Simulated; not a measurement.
# C3NSH9, r2SCAN: a self-consistent calculation at fixed positions

Program: an electronic-structure code (development build), plane waves with its own PAW datasets. The system is an isolated atom, molecule or cluster in a periodic box.

## Input

Lengths are in Å, energies in eV and positions fractional. Keys for the starting density, mixing and convergence are left out.

```yaml
crystal:
  lattice:
    - [12.818178, 0.0, 0.0]
    - [0.0, 12.374465, 0.0]
    - [0.0, 0.0, 11.613053]
  atoms:
    - { symbol: C, position: [0.51662237, 0.481996947, 0.572331279] }
    - { symbol: C, position: [0.535938478, 0.400095889, 0.479269202] }
    - { symbol: "N", position: [0.483061553, 0.585081307, 0.526572368] }
    - { symbol: S, position: [0.58666182, 0.651936432, 0.456644099] }
    - { symbol: C, position: [0.395676462, 0.573103243, 0.446876961] }
    - { symbol: H, position: [0.456521122, 0.451520525, 0.629115583] }
    - { symbol: H, position: [0.58539123, 0.49128496, 0.623100346] }
    - { symbol: H, position: [0.596870933, 0.348063568, 0.506812339] }
    - { symbol: H, position: [0.467961337, 0.352069756, 0.467602851] }
    - { symbol: H, position: [0.55799833, 0.439454113, 0.399732431] }
    - { symbol: H, position: [0.663984995, 0.618266209, 0.525849743] }
    - { symbol: H, position: [0.336015005, 0.526405475, 0.488446986] }
    - { symbol: H, position: [0.42256504, 0.528914042, 0.370884417] }
    - { symbol: H, position: [0.364322446, 0.647540939, 0.422457577] }
kpoints:
  mp_grid: { grid: [1, 1, 1], shift: [0.0, 0.0, 0.0] }
magnetization:
  spin_polarized: false
scf:
  occupations: { method: fermi_dirac }
  lower_state_search: "off"
hamiltonian:
  pseudopotentials: { kind: paw }
  xc: r2scan
basis:
  ecutwfc: 500
```

## Result

- Free energy: -2189.6507 eV per cell, -156.4036 eV per atom (its zero depends on the PAW datasets)
- Energy extrapolated to zero smearing: -2189.6507 eV per cell
- Valence electrons: 32
- k-points at the start of the run: 1
- Spin: not polarised

Electrons near each atom are the smooth valence density's integral over a sphere (radii in Å: C 1.06, N 1.02, S 1.32, H 0.66). The spheres may overlap, only waves up to 11 Å⁻¹ are summed, and the values aren't ionic charges.

| Atom | Electrons |
|---|---|
| C 1 | 4.85 |
| C 2 | 4.77 |
| N 3 | 5.41 |
| S 4 | 5.71 |
| C 5 | 4.79 |
| H 6 | 0.90 |
| H 7 | 0.93 |
| H 8 | 0.92 |
| H 9 | 0.92 |
| H 10 | 0.89 |
| H 11 | 0.77 |
| H 12 | 0.90 |
| H 13 | 0.89 |
| H 14 | 0.94 |

Long-wave Fourier components of the smooth valence density, as its integral over the cell times exp(-iG·r), in electrons:

| h k l | d, Å | Re | Im |
|---|---|---|---|
| 1 0 0 | 12.818 | -27.5 | 1.15 |
| 0 1 0 | 12.374 | -25.0 | 5.75 |
| 0 0 1 | 11.613 | -28.7 | -1.24 |
| 1 1 0 | 8.903 | 21.8 | -4.02 |
| 1 -1 0 | 8.903 | 21.6 | 4.23 |
| 1 0 1 | 8.606 | 23.9 | -0.53 |
| 1 0 -1 | 8.606 | 25.4 | -1.67 |
| 0 1 1 | 8.468 | 23.7 | -4.96 |
| 0 1 -1 | 8.468 | 20.8 | -5.50 |
| 1 1 1 | 7.066 | -19.6 | 3.71 |
| 1 1 -1 | 7.066 | -19.2 | 3.65 |
| 1 -1 1 | 7.066 | -17.3 | -3.49 |
| 1 -1 -1 | 7.066 | -21.0 | -4.18 |
| 2 0 0 | 6.409 | 17.1 | -2.18 |

This state isn't known to be the ground state.
